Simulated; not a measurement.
# Ag4Si4Eu2, a composed functional: a self-consistent calculation at fixed positions

Program: an electronic-structure code (development build), plane waves with its own PAW datasets. The cell is strained, with displaced atoms. It was generated, and needn't be a real material.

## Input

Lengths are in Å, energies in eV and positions fractional. Keys for the starting density, mixing and convergence are left out.

```yaml
crystal:
  lattice:
    - [-2.181741, 6.819055, 5.190555]
    - [4.216851, -0.09005, 0.050738]
    - [2.001641, 2.094628, -5.044701]
  atoms:
    - { symbol: Ag, position: [0.322529, 0.20649, 0.854944] }
    - { symbol: Ag, position: [0.849622, 0.17708, 0.369059] }
    - { symbol: Ag, position: [0.116125, 0.723047, 0.630777] }
    - { symbol: Ag, position: [0.642835, 0.701014, 0.113851] }
    - { symbol: Si, position: [0.205914, 0.397835, 0.39929] }
    - { symbol: Si, position: [0.70233, 0.384289, 0.90456] }
    - { symbol: Si, position: [0.336187, 0.660736, 0.041767] }
    - { symbol: Si, position: [0.815641, 0.68764, 0.545676] }
    - { symbol: Eu, position: [0.961339, 0.970311, 0.023962] }
    - { symbol: Eu, position: [0.469844, 0.996164, 0.489673] }
kpoints:
  mp_grid: { grid: [2, 5, 4], shift: [0.0, 0.5, 0.0] }
magnetization:
  spin_polarized: false
scf:
  occupations: { method: fermi_dirac, width: 0.1282 }
  lower_state_search: "off"
hamiltonian:
  pseudopotentials: { kind: paw }
  xc:
    exchange: { pbe: { weight: 1.0, kappa: 0.936, mu: 0.2553 } }
    correlation: pbesol
basis:
  ecutwfc: 420
```

## Result

- Free energy: -50731.7675 eV per cell, -5073.1768 eV per atom (its zero depends on the PAW datasets)
- Energy extrapolated to zero smearing: -50730.6391 eV per cell
- Valence electrons: 126
- k-points at the start of the run: 22
- Spin: not polarised

Electrons near each atom are the smooth valence density's integral over a sphere (radii in Å: Ag 1.40, Si 1.40, Eu 1.40). The spheres may overlap, only waves up to 11 Å⁻¹ are summed, and the values aren't ionic charges.

| Atom | Electrons |
|---|---|
| Ag 1 | 18.46 |
| Ag 2 | 18.57 |
| Ag 3 | 18.28 |
| Ag 4 | 18.42 |
| Si 5 | 3.38 |
| Si 6 | 3.52 |
| Si 7 | 3.69 |
| Si 8 | 4.26 |
| Eu 9 | 14.79 |
| Eu 10 | 14.73 |

Long-wave Fourier components of the smooth valence density, as the integral over the cell of the density times exp(-iG·r), in electrons:

| h k l | d, Å | Re | Im |
|---|---|---|---|
| 1 0 0 | 8.266 | 4.15 | 1.47 |
| 0 0 1 | 5.319 | 0.06 | -0.74 |
| 1 0 -1 | 5.103 | -37.8 | 2.91 |
| 2 0 0 | 4.133 | 0.39 | 7.87 |
| 1 0 1 | 4.030 | 27.3 | 5.54 |
| 0 1 0 | 3.929 | 22.1 | 4.67 |
| 1 -1 -1 | 3.860 | 19.0 | 3.04 |
| 1 -1 0 | 3.810 | 6.78 | -1.61 |
| 2 0 -1 | 3.760 | -9.57 | 0.75 |
| 0 1 1 | 3.662 | -3.66 | -0.25 |
| 2 -1 -1 | 3.354 | -7.92 | 3.58 |
| 1 1 0 | 3.335 | -0.93 | 2.80 |
| 2 -1 0 | 3.127 | -25.5 | 10.8 |
| 1 1 1 | 2.998 | -21.4 | -17.1 |

This state isn't known to be the ground state. Spin polarisation was switched off, and a magnetic state may lie much lower.
